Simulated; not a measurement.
# Hg4Zn2Pt8, r2SCAN: a self-consistent calculation at fixed positions

Program: an electronic-structure code (development build), plane waves with its own PAW datasets. The cell is a known structure type with other elements put in, at an estimated volume. It was generated, and needn't be a real material.

## Input

Lengths are in Å, energies in eV and positions fractional. Keys for the starting density, mixing and convergence are left out.

```yaml
crystal:
  lattice:
    - [6.10839, 0.0, 0.0]
    - [0.0, 6.355564, 0.0]
    - [2.289239, 0.0, 7.066325]
  atoms:
    - { symbol: Hg, position: [0.25638, 0.52333, 0.43317] }
    - { symbol: Hg, position: [0.74362, 0.02333, 0.56683] }
    - { symbol: Zn, position: [0.7813, 0.4725, 0.7976] }
    - { symbol: Zn, position: [0.2187, 0.9725, 0.2024] }
    - { symbol: Pt, position: [0.0182, 0.2464, 0.2562] }
    - { symbol: Pt, position: [0.9818, 0.7464, 0.7438] }
    - { symbol: Pt, position: [0.035, 0.2356, 0.7275] }
    - { symbol: Pt, position: [0.965, 0.7356, 0.2725] }
    - { symbol: Hg, position: [0.2269, 0.5125, 0.94563] }
    - { symbol: Hg, position: [0.7731, 0.0125, 0.05437] }
    - { symbol: Pt, position: [0.5837, 0.4523, 0.6199] }
    - { symbol: Pt, position: [0.4163, 0.9523, 0.3801] }
    - { symbol: Pt, position: [0.5953, 0.4447, 0.0832] }
    - { symbol: Pt, position: [0.4047, 0.9447, 0.9168] }
kpoints:
  mp_grid: { grid: [3, 3, 3], shift: [0.5, 0.0, 0.0] }
magnetization:
  spin_polarized: false
scf:
  occupations: { method: fermi_dirac }
  lower_state_search: "off"
hamiltonian:
  pseudopotentials: { kind: paw }
  xc: r2scan
basis:
  ecutwfc: 500
```

## Result

- Free energy: -162243.8279 eV per cell, -11588.8448 eV per atom (its zero depends on the PAW datasets)
- Energy extrapolated to zero smearing: -162243.7392 eV per cell
- Valence electrons: 248
- k-points at the start of the run: 10
- Spin: not polarised

Electrons near each atom are the smooth valence density's integral over a sphere (radii in Å: Hg 1.40, Zn 1.40, Pt 1.40). The spheres may overlap, only waves up to 11 Å⁻¹ are summed, and the values aren't ionic charges.

| Atom | Electrons |
|---|---|
| Hg 1 | 18.64 |
| Hg 2 | 18.64 |
| Zn 3 | 13.78 |
| Zn 4 | 13.78 |
| Pt 5 | 17.07 |
| Pt 6 | 17.07 |
| Pt 7 | 17.04 |
| Pt 8 | 17.04 |
| Hg 9 | 18.63 |
| Hg 10 | 18.63 |
| Pt 11 | 17.08 |
| Pt 12 | 17.08 |
| Pt 13 | 17.02 |
| Pt 14 | 17.02 |

Long-wave Fourier components of the smooth valence density, as its integral over the cell times exp(-iG·r), in electrons:

| h k l | d, Å | Re | Im |
|---|---|---|---|
| 0 0 1 | 7.066 | 6.23 | 0.00 |
| 1 0 0 | 5.811 | 16.5 | 0.00 |
| 1 0 1 | 5.374 | -22.1 | 0.00 |
| 0 1 1 | 4.725 | 5.00 | -20.4 |
| 0 1 -1 | 4.725 | -5.00 | 20.4 |
| 1 1 0 | 4.289 | 10.6 | 13.8 |
| 1 -1 0 | 4.289 | -10.6 | 13.8 |
| 1 1 1 | 4.104 | 0.32 | -6.59 |
| 1 -1 1 | 4.104 | -0.32 | -6.59 |
| 1 0 -1 | 3.933 | 18.6 | 0.00 |
| 1 0 2 | 3.542 | -8.43 | 0.00 |
| 0 0 2 | 3.533 | -9.08 | 0.00 |
| 1 1 -1 | 3.344 | 2.63 | -7.67 |
| 1 -1 -1 | 3.344 | -2.63 | -7.67 |

This state isn't known to be the ground state.
